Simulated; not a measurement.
# NaBeH3, HSE06: a self-consistent calculation at fixed positions

Program: an electronic-structure code (development build), plane waves with its own PAW datasets. The cell is strained, with displaced atoms. It was generated, and needn't be a real material.

## Input

Lengths are in Å, energies in eV and positions fractional. Keys for the starting density, mixing and convergence are left out.

```yaml
crystal:
  lattice:
    - [3.273225, -0.032208, -0.068737]
    - [-0.032208, 3.275782, 0.020034]
    - [-0.068737, 0.020034, 3.334378]
  atoms:
    - { symbol: Na, position: [0.508233, 0.497051, 0.496999] }
    - { symbol: Be, position: [0.998052, 0.998254, 0.014624] }
    - { symbol: H, position: [0.007234, 0.002406, 0.491518] }
    - { symbol: H, position: [0.519833, 0.997191, 0.994322] }
    - { symbol: H, position: [0.002425, 0.485669, 0.993262] }
kpoints:
  mp_grid: { grid: [4, 4, 4], shift: [0, 0, 0] }
magnetization:
  spin_polarized: false
scf:
  occupations: { method: gaussian, width: 0.1486 }
hamiltonian:
  pseudopotentials: { kind: paw }
  xc: hse06
basis:
  ecutwfc: 420
```

## Result

The hybrid ran on the mesh above. Its free energy and density were then corrected to a 6×6×5 mesh, by adding the change that a PBE run showed between the two meshes.

- Free energy: -1627.4446 eV per cell, -325.4889 eV per atom (its zero depends on the PAW datasets)
- Valence electrons: 14
- k-points at the start of the run: 36
- Spin: not polarised

Electrons near each atom are the smooth valence density's integral over a sphere (radii in Å: Na 1.40, Be 1.31, H 0.66). The spheres may overlap, only waves up to 11 Å⁻¹ are summed, and the values aren't ionic charges.

| Atom | Electrons |
|---|---|
| Na 1 | 8.46 |
| Be 2 | 2.18 |
| H 3 | 0.71 |
| H 4 | 0.72 |
| H 5 | 0.72 |

Long-wave Fourier components of the smooth valence density, as its integral over the cell times exp(-iG·r), in electrons:

| h k l | d, Å | Re | Im |
|---|---|---|---|
| 0 0 1 | 3.332 | -5.46 | -0.20 |
| 0 1 0 | 3.275 | -5.44 | -0.20 |
| 1 0 0 | 3.271 | -5.44 | 0.43 |
| 1 0 -1 | 2.384 | 5.53 | -0.22 |
| 0 1 1 | 2.349 | 5.48 | 0.10 |
| 1 -1 0 | 2.337 | 5.46 | -0.25 |
| 0 1 -1 | 2.322 | 5.44 | 0.03 |
| 1 1 0 | 2.292 | 5.38 | -0.20 |
| 1 0 1 | 2.287 | 5.38 | -0.14 |
| 1 -1 -1 | 1.948 | -6.62 | 0.72 |
| 1 1 -1 | 1.907 | -6.51 | 0.40 |
| 1 -1 1 | 1.880 | -6.42 | 0.34 |
| 1 1 1 | 1.870 | -6.39 | 0.05 |
| 0 0 2 | 1.666 | 5.56 | 0.28 |

This state isn't known to be the ground state.
